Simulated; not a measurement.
# Rb4Se4Li2, a composed functional: a self-consistent calculation at fixed positions

Program: an electronic-structure code (development build), plane waves with its own PAW datasets. The cell is a known structure type with other elements put in, at an estimated volume. It was generated, and needn't be a real material.

## Input

Lengths are in Å, energies in eV and positions fractional. Keys for the starting density, mixing and convergence are left out.

```yaml
crystal:
  lattice:
    - [0.0, 0.0, 6.512646]
    - [7.283385, 0.0, 0.0]
    - [3.641692, 6.791518, -3.256323]
  atoms:
    - { symbol: Rb, position: [0.14753, 0.19177, 0.29506] }
    - { symbol: Rb, position: [0.85247, 0.80823, 0.70494] }
    - { symbol: Rb, position: [0.35247, 0.48683, 0.70494] }
    - { symbol: Rb, position: [0.64753, 0.51317, 0.29506] }
    - { symbol: Se, position: [0.89752, 0.29268, 0.79504] }
    - { symbol: Se, position: [0.10248, 0.70732, 0.20496] }
    - { symbol: Se, position: [0.60248, 0.08772, 0.20496] }
    - { symbol: Se, position: [0.39752, 0.91228, 0.79504] }
    - { symbol: Li, position: [0.25, 0.0, 0.0] }
    - { symbol: Li, position: [0.75, 0.0, 0.0] }
kpoints:
  mp_grid: { grid: [3, 3, 3], shift: [0.0, 0.0, 0.0] }
magnetization:
  spin_polarized: false
scf:
  occupations: { method: fermi_dirac }
  lower_state_search: "off"
hamiltonian:
  pseudopotentials: { kind: paw }
  xc: { exchange: rpw86, correlation: pbe }
basis:
  ecutwfc: 420
```

## Result

- Free energy: -35648.4958 eV per cell, -3564.8496 eV per atom (its zero depends on the PAW datasets)
- Energy extrapolated to zero smearing: -35648.3119 eV per cell
- Valence electrons: 106
- k-points at the start of the run: 8
- Spin: not polarised

Electrons near each atom are the smooth valence density's integral over a sphere (radii in Å: Rb 1.40, Se 1.40, Li 1.40). The spheres may overlap, only waves up to 11 Å⁻¹ are summed, and the values aren't ionic charges.

| Atom | Electrons |
|---|---|
| Rb 1 | 7.45 |
| Rb 2 | 7.45 |
| Rb 3 | 7.45 |
| Rb 4 | 7.45 |
| Se 5 | 14.93 |
| Se 6 | 14.93 |
| Se 7 | 14.93 |
| Se 8 | 14.93 |
| Li 9 | 2.86 |
| Li 10 | 2.86 |

Long-wave Fourier components of the smooth valence density, as its integral over the cell times exp(-iG·r), in electrons:

| h k l | d, Å | Re | Im |
|---|---|---|---|
| 0 0 1 | 6.792 | 13.5 | 0.00 |
| 0 1 1 | 6.419 | 13.1 | 0.00 |
| 0 1 0 | 6.419 | 13.1 | 0.00 |
| 1 1 1 | 3.950 | 27.6 | 0.00 |
| 1 1 -1 | 3.950 | -27.6 | 0.00 |
| 1 -1 0 | 3.950 | -27.6 | 0.00 |
| 1 -1 -2 | 3.950 | 27.6 | 0.00 |
| 0 1 2 | 3.845 | 8.37 | 0.00 |
| 0 1 -1 | 3.845 | 8.37 | 0.00 |
| 0 2 1 | 3.642 | -40.7 | 0.00 |
| 0 0 2 | 3.396 | -52.1 | 0.00 |
| 2 0 -1 | 3.256 | 60.6 | 0.00 |
| 0 2 2 | 3.209 | -3.28 | 0.00 |
| 0 2 0 | 3.209 | -3.28 | 0.00 |

This state isn't known to be the ground state.
